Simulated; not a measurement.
# S4Tl2In2, PBE: a self-consistent calculation at fixed positions

Program: an electronic-structure code (development build), plane waves with its own PAW datasets. The cell is strained, with displaced atoms. It was generated, and needn't be a real material.

## Input

Lengths are in Å, energies in eV and positions fractional. Keys for the starting density, mixing and convergence are left out.

```yaml
crystal:
  lattice:
    - [3.828795, -0.038027, -0.063807]
    - [-1.94733, 3.231329, 0.005586]
    - [-0.247899, -0.118067, 14.730187]
  atoms:
    - { symbol: S, position: [0.31634, 0.655343, 0.581772] }
    - { symbol: S, position: [0.647839, 0.319288, 0.09381] }
    - { symbol: S, position: [0.322418, 0.668376, 0.921161] }
    - { symbol: S, position: [0.726474, 0.386525, 0.400741] }
    - { symbol: Tl, position: [0.391908, 0.707257, 0.244628] }
    - { symbol: Tl, position: [0.625551, 0.293476, 0.742174] }
    - { symbol: In, position: [0.957306, 0.936859, 0.994944] }
    - { symbol: In, position: [0.032049, 0.029236, 0.4977] }
kpoints:
  mp_grid: { grid: [6, 6, 2], shift: [0.5, 0.5, 0.5] }
magnetization:
  spin_polarized: false
scf:
  occupations: { method: fermi_dirac, width: 0.0819 }
  lower_state_search: "off"
hamiltonian:
  pseudopotentials: { kind: paw }
  xc: pbe
basis:
  ecutwfc: 420
```

## Result

- Free energy: -37694.9260 eV per cell, -4711.8658 eV per atom (its zero depends on the PAW datasets)
- Energy extrapolated to zero smearing: -37694.9236 eV per cell
- Valence electrons: 76
- k-points at the start of the run: 36
- Spin: not polarised

Electrons near each atom are the smooth valence density's integral over a sphere (radii in Å: S 1.32, Tl 1.40, In 1.40). The spheres may overlap, only waves up to 11 Å⁻¹ are summed, and the values aren't ionic charges.

| Atom | Electrons |
|---|---|
| S 1 | 5.46 |
| S 2 | 5.38 |
| S 3 | 5.52 |
| S 4 | 5.37 |
| Tl 5 | 11.18 |
| Tl 6 | 11.15 |
| In 7 | 11.69 |
| In 8 | 11.62 |

Long-wave Fourier components of the smooth valence density, as the integral over the cell of the density times exp(-iG·r), in electrons:

| h k l | d, Å | Re | Im |
|---|---|---|---|
| 0 0 1 | 14.723 | -0.02 | -0.84 |
| 0 0 2 | 7.361 | 9.68 | -0.80 |
| 0 0 3 | 4.907 | 1.10 | 0.81 |
| 0 0 4 | 3.681 | 25.3 | 4.07 |
| 1 -1 0 | 3.318 | 2.80 | -0.96 |
| 1 0 0 | 3.258 | -0.38 | 1.03 |
| 1 -1 -1 | 3.251 | -7.90 | -0.07 |
| 1 -1 1 | 3.222 | 7.92 | -0.94 |
| 0 1 0 | 3.212 | 4.45 | 2.07 |
| 1 0 -1 | 3.206 | 3.01 | 2.17 |
| 1 0 1 | 3.156 | -5.59 | 3.54 |
| 0 1 -1 | 3.149 | -8.42 | 3.94 |
| 0 1 1 | 3.127 | 9.37 | 5.05 |
| 1 -1 -2 | 3.048 | 18.9 | -1.65 |

This state isn't known to be the ground state.
